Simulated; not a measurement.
# PbTiO3, a composed functional: a self-consistent calculation at fixed positions

Program: an electronic-structure code (development build), plane waves with its own PAW datasets. The cell matches entry 2107532 of the Crystallography Open Database, at 0.981 times its volume per atom.

## Input

Lengths are in Å, energies in eV and positions fractional. Keys for the starting density, mixing and convergence are left out.

```yaml
crystal:
  lattice:
    - [3.94232555, 0.0, 0.0]
    - [0.0, 3.94232555, 0.0]
    - [0.0, 0.0, 3.94232555]
  atoms:
    - { symbol: Pb, position: [0.0, 0.0, 0.0] }
    - { symbol: Ti, position: [0.5, 0.5, 0.5] }
    - { symbol: O, position: [0.0, 0.5, 0.5] }
    - { symbol: O, position: [0.5, 0.0, 0.5] }
    - { symbol: O, position: [0.5, 0.5, 0.0] }
kpoints:
  mp_grid: { grid: [5, 5, 5], shift: [0.5, 0.5, 0.5] }
magnetization:
  spin_polarized: false
scf:
  occupations: { method: cold, width: 0.0115 }
  lower_state_search: "off"
hamiltonian:
  pseudopotentials: { kind: paw }
  xc:
    exchange: { pbe: { weight: 1.0, kappa: 0.879, mu: 0.251 } }
    correlation: lyp
basis:
  ecutwfc: 420
```

## Result

- Free energy: -16174.2161 eV per cell, -3234.8432 eV per atom (its zero depends on the PAW datasets)
- Energy extrapolated to zero smearing: -16174.2161 eV per cell
- Valence electrons: 44
- k-points at the start of the run: 10
- Spin: not polarised

Electrons near each atom are the smooth valence density's integral over a sphere (radii in Å: Pb 1.40, Ti 1.40, O 0.95). The spheres may overlap, only waves up to 11 Å⁻¹ are summed, and the values aren't ionic charges.

| Atom | Electrons |
|---|---|
| Pb 1 | 11.80 |
| Ti 2 | 11.87 |
| O 3 | 5.73 |
| O 4 | 5.73 |
| O 5 | 5.73 |

Long-wave Fourier components of the smooth valence density, as its integral over the cell times exp(-iG·r), in electrons:

| h k l | d, Å | Re | Im |
|---|---|---|---|
| 0 0 1 | 3.942 | -4.38 | 0.00 |
| 0 1 0 | 3.942 | -4.38 | 0.00 |
| 1 0 0 | 3.942 | -4.38 | 0.00 |
| 0 1 1 | 2.788 | 9.32 | 0.00 |
| 0 1 -1 | 2.788 | 9.32 | 0.00 |
| 1 0 1 | 2.788 | 9.32 | 0.00 |
| 1 0 -1 | 2.788 | 9.32 | 0.00 |
| 1 1 0 | 2.788 | 9.32 | 0.00 |
| 1 -1 0 | 2.788 | 9.32 | 0.00 |
| 1 1 1 | 2.276 | 10.5 | 0.00 |
| 1 1 -1 | 2.276 | 10.5 | 0.00 |
| 1 -1 1 | 2.276 | 10.5 | 0.00 |
| 1 -1 -1 | 2.276 | 10.5 | 0.00 |
| 0 0 2 | 1.971 | 17.9 | 0.00 |

This state isn't known to be the ground state.
